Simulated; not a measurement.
# Sb6Tb8, PBE: a self-consistent calculation at fixed positions

Program: an electronic-structure code (development build), plane waves with its own PAW datasets. The cell matches entry 2310912 of the Crystallography Open Database, at 1.035 times its volume per atom.

## Input

Lengths are in Å, energies in eV and positions fractional. Keys for the starting density, mixing and convergence are left out.

```yaml
crystal:
  lattice:
    - [-4.632907, 4.632907, 4.632907]
    - [4.632907, -4.632907, 4.632907]
    - [4.632907, 4.632907, -4.632907]
  atoms:
    - { symbol: Sb, position: [0.25, 0.625, 0.375] }
    - { symbol: Sb, position: [0.375, 0.25, 0.625] }
    - { symbol: Sb, position: [0.75, 0.875, 0.125] }
    - { symbol: Sb, position: [0.125, 0.75, 0.875] }
    - { symbol: Sb, position: [0.625, 0.375, 0.25] }
    - { symbol: Sb, position: [0.875, 0.125, 0.75] }
    - { symbol: Tb, position: [0.148, 0.148, 0.148] }
    - { symbol: Tb, position: [0.852, 0.5, 0.0] }
    - { symbol: Tb, position: [0.5, 0.0, 0.352] }
    - { symbol: Tb, position: [0.0, 0.852, 0.5] }
    - { symbol: Tb, position: [0.352, 0.5, 0.0] }
    - { symbol: Tb, position: [0.648, 0.648, 0.648] }
    - { symbol: Tb, position: [0.0, 0.352, 0.5] }
    - { symbol: Tb, position: [0.5, 0.0, 0.852] }
kpoints:
  mp_grid: { grid: [3, 3, 3], shift: [0.5, 0.5, 0.5] }
magnetization:
  spin_polarized: false
scf:
  occupations: { method: fermi_dirac }
  lower_state_search: "off"
hamiltonian:
  pseudopotentials: { kind: paw }
  xc: pbe
basis:
  ecutwfc: 420
```

## Result

- Free energy: -118432.4070 eV per cell, -8459.4576 eV per atom (its zero depends on the PAW datasets)
- Energy extrapolated to zero smearing: -118429.0603 eV per cell
- Valence electrons: 242
- k-points at the start of the run: 4
- Spin: not polarised

Electrons near each atom are the smooth valence density's integral over a sphere (radii in Å: Sb 1.40, Tb 1.40). The spheres may overlap, only waves up to 11 Å⁻¹ are summed, and the values aren't ionic charges.

| Atom | Electrons |
|---|---|
| Sb 1 | 13.30 |
| Sb 2 | 13.30 |
| Sb 3 | 13.30 |
| Sb 4 | 13.30 |
| Sb 5 | 13.30 |
| Sb 6 | 13.30 |
| Tb 7 | 16.87 |
| Tb 8 | 16.87 |
| Tb 9 | 16.87 |
| Tb 10 | 16.87 |
| Tb 11 | 16.87 |
| Tb 12 | 16.87 |
| Tb 13 | 16.87 |
| Tb 14 | 16.87 |

Long-wave Fourier components of the smooth valence density, as its integral over the cell times exp(-iG·r), in electrons:

| h k l | d, Å | Re | Im |
|---|---|---|---|
| 0 1 1 | 3.783 | -13.6 | 4.02 |
| 0 1 -2 | 3.783 | -13.6 | 4.02 |
| 0 2 -1 | 3.783 | 13.6 | 4.02 |
| 1 0 1 | 3.783 | -13.6 | 4.02 |
| 1 0 -2 | 3.783 | 13.6 | -4.02 |
| 1 1 0 | 3.783 | -13.6 | 4.02 |
| 1 1 -2 | 3.783 | 13.6 | -4.02 |
| 1 -2 0 | 3.783 | -13.6 | 4.02 |
| 1 -2 1 | 3.783 | 13.6 | -4.02 |
| 2 0 -1 | 3.783 | -13.6 | -4.02 |
| 2 -1 0 | 3.783 | 13.6 | 4.02 |
| 2 -1 -1 | 3.783 | 13.6 | 4.02 |
| 0 0 2 | 3.276 | 16.4 | 0.00 |
| 0 2 0 | 3.276 | 16.4 | 0.00 |

This state isn't known to be the ground state.
